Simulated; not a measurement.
# Cu4Sb4Se8, r2SCAN: a self-consistent calculation at fixed positions

Program: an electronic-structure code (development build), plane waves with its own PAW datasets. The cell is a slab in vacuum. It was generated, and needn't be a real material.

## Input

Lengths are in Å, energies in eV and positions fractional. Keys for the starting density, mixing and convergence are left out.

```yaml
crystal:
  lattice:
    - [6.319392, 0.0, 0.0]
    - [-0.2425, 15.246927, 0.0]
    - [0.0, 0.0, 15.261095]
  atoms:
    - { symbol: Cu, position: [0.769983, 0.83896, 0.047961] }
    - { symbol: Cu, position: [0.738434, 0.334772, 0.183838] }
    - { symbol: Cu, position: [0.221721, 0.669148, 0.069286] }
    - { symbol: Cu, position: [0.23942, 0.181745, 0.190515] }
    - { symbol: Sb, position: [0.235473, 0.926899, 0.19641] }
    - { symbol: Sb, position: [0.300954, 0.434098, 0.055195] }
    - { symbol: Sb, position: [0.747356, 0.559025, 0.185122] }
    - { symbol: Sb, position: [0.772912, 0.048261, 0.055677] }
    - { symbol: Se, position: [0.626795, 0.909945, 0.196043] }
    - { symbol: Se, position: [0.888426, 0.386279, 0.05262] }
    - { symbol: Se, position: [0.096769, 0.591259, 0.197934] }
    - { symbol: Se, position: [0.394996, 0.08721, 0.062801] }
    - { symbol: Se, position: [0.141855, 0.818178, 0.073638] }
    - { symbol: Se, position: [0.374896, 0.319394, 0.188232] }
    - { symbol: Se, position: [0.62321, 0.684867, 0.074839] }
    - { symbol: Se, position: [0.846148, 0.179223, 0.194485] }
kpoints:
  mp_grid: { grid: [3, 2, 1], shift: [0.0, 0.5, 0.0] }
magnetization:
  spin_polarized: false
scf:
  occupations: { method: fermi_dirac }
  lower_state_search: "off"
hamiltonian:
  pseudopotentials: { kind: paw }
  xc: r2scan
basis:
  ecutwfc: 500
```

## Result

- Free energy: -96342.0068 eV per cell, -6021.3754 eV per atom (its zero depends on the PAW datasets)
- Energy extrapolated to zero smearing: -96341.8462 eV per cell
- Valence electrons: 264
- k-points at the start of the run: 3
- Spin: not polarised

Electrons near each atom are the smooth valence density's integral over a sphere (radii in Å: Cu 1.40, Sb 1.40, Se 1.40). The spheres may overlap, only waves up to 11 Å⁻¹ are summed, and the values aren't ionic charges.

| Atom | Electrons |
|---|---|
| Cu 1 | 18.22 |
| Cu 2 | 18.46 |
| Cu 3 | 18.35 |
| Cu 4 | 18.36 |
| Sb 5 | 12.96 |
| Sb 6 | 12.83 |
| Sb 7 | 13.09 |
| Sb 8 | 12.88 |
| Se 9 | 14.96 |
| Se 10 | 14.92 |
| Se 11 | 15.18 |
| Se 12 | 14.99 |
| Se 13 | 15.07 |
| Se 14 | 15.05 |
| Se 15 | 14.96 |
| Se 16 | 14.89 |

Long-wave Fourier components of the smooth valence density, as its integral over the cell times exp(-iG·r), in electrons:

| h k l | d, Å | Re | Im |
|---|---|---|---|
| 0 0 1 | 15.261 | 166 | -170 |
| 0 1 0 | 15.247 | 1.16 | -0.70 |
| 0 1 1 | 10.786 | -14.5 | 16.0 |
| 0 1 -1 | 10.786 | 16.5 | 14.7 |
| 0 0 2 | 7.630 | -3.49 | -168 |
| 0 2 0 | 7.623 | -17.4 | 8.44 |
| 0 1 2 | 6.824 | 3.92 | 41.9 |
| 0 1 -2 | 6.824 | 0.90 | 38.1 |
| 0 2 1 | 6.820 | -9.17 | 20.9 |
| 0 2 -1 | 6.820 | -12.8 | -5.93 |
| 1 0 0 | 6.319 | 2.09 | 3.86 |
| 1 -1 0 | 5.870 | -15.5 | -3.35 |
| 1 0 1 | 5.838 | 1.68 | 2.91 |
| 1 0 -1 | 5.838 | 0.87 | 4.10 |

This state isn't known to be the ground state.
